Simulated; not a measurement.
# K2NaAlF6, a composed functional: a self-consistent calculation at fixed positions

Program: an electronic-structure code (development build), plane waves with its own PAW datasets. The cell is a slab in vacuum. It was generated, and needn't be a real material.

## Input

Lengths are in Å, energies in eV and positions fractional. Keys for the starting density, mixing and convergence are left out.

```yaml
crystal:
  lattice:
    - [5.698315, 0.0, 0.0]
    - [2.82557, -4.928811, 0.0]
    - [0.0, 0.0, 20.89710006]
  atoms:
    - { symbol: K, position: [0.628608, 0.657973, 0.47389902] }
    - { symbol: K, position: [0.944068, 0.953599, 0.58408931] }
    - { symbol: Na, position: [0.294683, 0.270156, 0.52082862] }
    - { symbol: Al, position: [0.927637, 0.972491, 0.406755] }
    - { symbol: F, position: [0.904071, 0.510911, 0.58551582] }
    - { symbol: F, position: [0.095708, 0.696612, 0.47009218] }
    - { symbol: F, position: [0.69521, 0.10856, 0.47552517] }
    - { symbol: F, position: [0.468771, 0.92269, 0.593245] }
    - { symbol: F, position: [0.091327, 0.107025, 0.46064889] }
    - { symbol: F, position: [0.457667, 0.488711, 0.57713955] }
kpoints:
  mp_grid: { grid: [4, 4, 1], shift: [0.0, 0.5, 0.0] }
magnetization:
  spin_polarized: false
scf:
  occupations: { method: gaussian, width: 0.1392 }
  lower_state_search: "off"
hamiltonian:
  pseudopotentials: { kind: paw }
  xc: { exchange: b88, correlation: lda }
efield:
  axis: 3
  dipole_correction: true
  amplitude: -0.25
basis:
  ecutwfc: 420
```

## Result

- Free energy: -10098.6235 eV per cell, -1009.8623 eV per atom (its zero depends on the PAW datasets)
- Energy extrapolated to zero smearing: -10098.5446 eV per cell
- Valence electrons: 72
- k-points at the start of the run: 8
- Spin: not polarised

Electrons near each atom are the smooth valence density's integral over a sphere (radii in Å: K 1.40, Na 1.40, Al 1.40, F 0.96). The spheres may overlap, only waves up to 11 Å⁻¹ are summed, and the values aren't ionic charges.

| Atom | Electrons |
|---|---|
| K 1 | 7.84 |
| K 2 | 7.83 |
| Na 3 | 8.48 |
| Al 4 | 2.68 |
| F 5 | 6.55 |
| F 6 | 6.74 |
| F 7 | 6.77 |
| F 8 | 6.54 |
| F 9 | 6.76 |
| F 10 | 6.56 |

Long-wave Fourier components of the smooth valence density, as its integral over the cell times exp(-iG·r), in electrons:

| h k l | d, Å | Re | Im |
|---|---|---|---|
| 0 0 1 | 20.897 | -66.1 | 9.39 |
| 0 0 2 | 10.449 | 50.4 | -15.0 |
| 0 0 3 | 6.966 | -30.1 | 14.4 |
| 0 0 4 | 5.224 | 11.0 | -7.14 |
| 1 0 0 | 4.944 | 2.19 | 0.12 |
| 0 1 0 | 4.929 | 3.98 | 1.30 |
| 1 1 0 | 4.923 | -0.62 | 2.38 |
| 1 0 1 | 4.811 | -2.01 | -2.37 |
| 1 0 -1 | 4.811 | -1.86 | 3.12 |
| 0 1 1 | 4.797 | -4.47 | -2.31 |
| 0 1 -1 | 4.797 | -2.27 | 1.35 |
| 1 1 1 | 4.792 | 1.23 | -5.11 |
| 1 1 -1 | 4.792 | 0.16 | -0.13 |
| 1 0 2 | 4.469 | 1.19 | 3.20 |

This state isn't known to be the ground state.
